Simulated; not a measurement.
# Ni2N2, PBE with spin-orbit coupling: a self-consistent calculation at fixed positions

Program: an electronic-structure code (development build), plane waves with its own PAW datasets. The cell is a known structure type with other elements put in, at an estimated volume. It was generated, and needn't be a real material.

## Input

Lengths are in Å, energies in eV and positions fractional. Keys for the starting density, mixing and convergence are left out.

```yaml
crystal:
  lattice:
    - [0.0, 2.15699782, 2.15699782]
    - [4.31399564, 0.0, 4.31399564]
    - [2.15699782, 2.15699782, 0.0]
  atoms:
    - { symbol: Ni, position: [0.0, 0.0, 0.0], spin: 2, spin_axis: [0.70711, 0.70711, 0.0] }
    - { symbol: Ni, position: [0.0, 0.5, 0.0], spin: 2, spin_axis: [0.70711, 0.70711, 0.0] }
    - { symbol: "N", position: [0.25, 0.125, 0.25] }
    - { symbol: "N", position: [0.25, 0.625, 0.25] }
kpoints:
  mp_grid: { grid: [7, 4, 7], shift: [0.5, 0.5, 0.5] }
magnetization:
  noncollinear: true
  spin_orbit: true
scf:
  occupations: { method: fermi_dirac }
hamiltonian:
  pseudopotentials: { kind: paw_fr }
  xc: pbe
basis:
  ecutwfc: 420
```

## Result

- Free energy: -12446.3422 eV per cell, -3111.5855 eV per atom (its zero depends on the PAW datasets)
- Energy extrapolated to zero smearing: -12446.2848 eV per cell
- Valence electrons: 46
- k-points at the start of the run: 196
- Spin: spinor wavefunctions, with every site's spin moment under 0.01 μB

Electrons near each atom are the smooth valence density's integral over a sphere (radii in Å: Ni 1.38, N 1.02). The spheres may overlap, only waves up to 11 Å⁻¹ are summed, and the values aren't ionic charges.

| Atom | Electrons |
|---|---|
| Ni 1 | 18.61 |
| Ni 2 | 18.61 |
| N 3 | 4.93 |
| N 4 | 4.93 |

Long-wave Fourier components of the smooth valence density, as its integral over the cell times exp(-iG·r), in electrons:

| h k l | d, Å | Re | Im |
|---|---|---|---|
| 0 0 1 | 2.491 | 24.4 | -5.61 |
| 0 2 0 | 2.491 | 24.4 | -5.61 |
| 1 0 0 | 2.491 | 24.4 | -5.61 |
| 1 2 1 | 2.491 | 24.4 | 5.61 |
| 0 2 1 | 2.157 | 17.6 | 0.00 |
| 1 0 1 | 2.157 | 17.6 | 0.00 |
| 1 2 0 | 2.157 | 17.6 | 0.00 |
| 0 2 -1 | 1.525 | 18.1 | 0.00 |
| 1 0 -1 | 1.525 | 18.1 | 0.00 |
| 1 2 2 | 1.525 | 18.1 | 0.00 |
| 1 4 1 | 1.525 | 18.1 | 0.00 |
| 1 -2 0 | 1.525 | 18.1 | 0.00 |
| 2 2 1 | 1.525 | 18.1 | 0.00 |
| 0 2 2 | 1.301 | 12.8 | 1.22 |

This state isn't known to be the ground state.
